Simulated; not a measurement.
# Ba2SnDyO6, PBE: a self-consistent calculation at fixed positions

Program: an electronic-structure code (development build), plane waves with its own PAW datasets. The cell is a known structure type with other elements put in, then strained and with its atoms displaced. It was generated, and needn't be a real material.

## Input

Lengths are in Å, energies in eV and positions fractional. Keys for the starting density, mixing and convergence are left out.

```yaml
crystal:
  lattice:
    - [0.019252, 4.181132, 4.166556]
    - [4.17433, 0.014782, 4.171026]
    - [4.178339, 4.189611, 0.010773]
  atoms:
    - { symbol: Ba, position: [0.254338, 0.25785, 0.248767] }
    - { symbol: Ba, position: [0.742838, 0.713019, 0.760439] }
    - { symbol: Sn, position: [0.006653, 0.971205, 0.988269] }
    - { symbol: Dy, position: [0.498564, 0.523646, 0.505367] }
    - { symbol: O, position: [0.726546, 0.230519, 0.276292] }
    - { symbol: O, position: [0.263725, 0.772798, 0.221955] }
    - { symbol: O, position: [0.238464, 0.766099, 0.756664] }
    - { symbol: O, position: [0.769003, 0.261243, 0.728664] }
    - { symbol: O, position: [0.197424, 0.276531, 0.778383] }
    - { symbol: O, position: [0.760025, 0.753888, 0.228873] }
kpoints:
  mp_grid: { grid: [4, 4, 4], shift: [0.0, 0.5, 0.5] }
magnetization:
  spin_polarized: false
scf:
  occupations: { method: fermi_dirac }
  lower_state_search: "off"
hamiltonian:
  pseudopotentials: { kind: paw }
  xc: pbe
basis:
  ecutwfc: 420
```

## Result

- Free energy: -31937.9536 eV per cell, -3193.7954 eV per atom (its zero depends on the PAW datasets)
- Energy extrapolated to zero smearing: -31937.5919 eV per cell
- Valence electrons: 90
- k-points at the start of the run: 32
- Spin: not polarised

Electrons near each atom are the smooth valence density's integral over a sphere (radii in Å: Ba 1.40, Sn 1.40, Dy 1.40, O 0.95). The spheres may overlap, only waves up to 11 Å⁻¹ are summed, and the values aren't ionic charges.

| Atom | Electrons |
|---|---|
| Ba 1 | 7.38 |
| Ba 2 | 7.42 |
| Sn 3 | 13.14 |
| Dy 4 | 18.49 |
| O 5 | 5.60 |
| O 6 | 5.68 |
| O 7 | 5.86 |
| O 8 | 5.71 |
| O 9 | 5.64 |
| O 10 | 5.78 |

Long-wave Fourier components of the smooth valence density, as its integral over the cell times exp(-iG·r), in electrons:

| h k l | d, Å | Re | Im |
|---|---|---|---|
| 1 1 1 | 4.832 | -2.98 | 5.08 |
| 0 0 1 | 4.815 | -3.68 | 1.38 |
| 0 1 0 | 4.809 | -6.29 | 4.15 |
| 1 0 0 | 4.802 | -3.94 | -0.37 |
| 1 0 1 | 4.178 | 24.8 | 0.84 |
| 0 1 1 | 4.167 | 24.1 | -0.65 |
| 1 1 0 | 4.163 | 24.5 | -3.17 |
| 1 1 2 | 2.958 | 17.4 | -0.22 |
| 2 1 1 | 2.951 | 17.8 | 1.08 |
| 1 2 1 | 2.950 | 16.6 | -0.82 |
| 0 1 -1 | 2.947 | 17.9 | 4.21 |
| 1 -1 0 | 2.942 | 17.1 | 0.70 |
| 1 0 -1 | 2.940 | 18.5 | -5.63 |
| 2 1 2 | 2.524 | -4.39 | 3.94 |

This state isn't known to be the ground state.
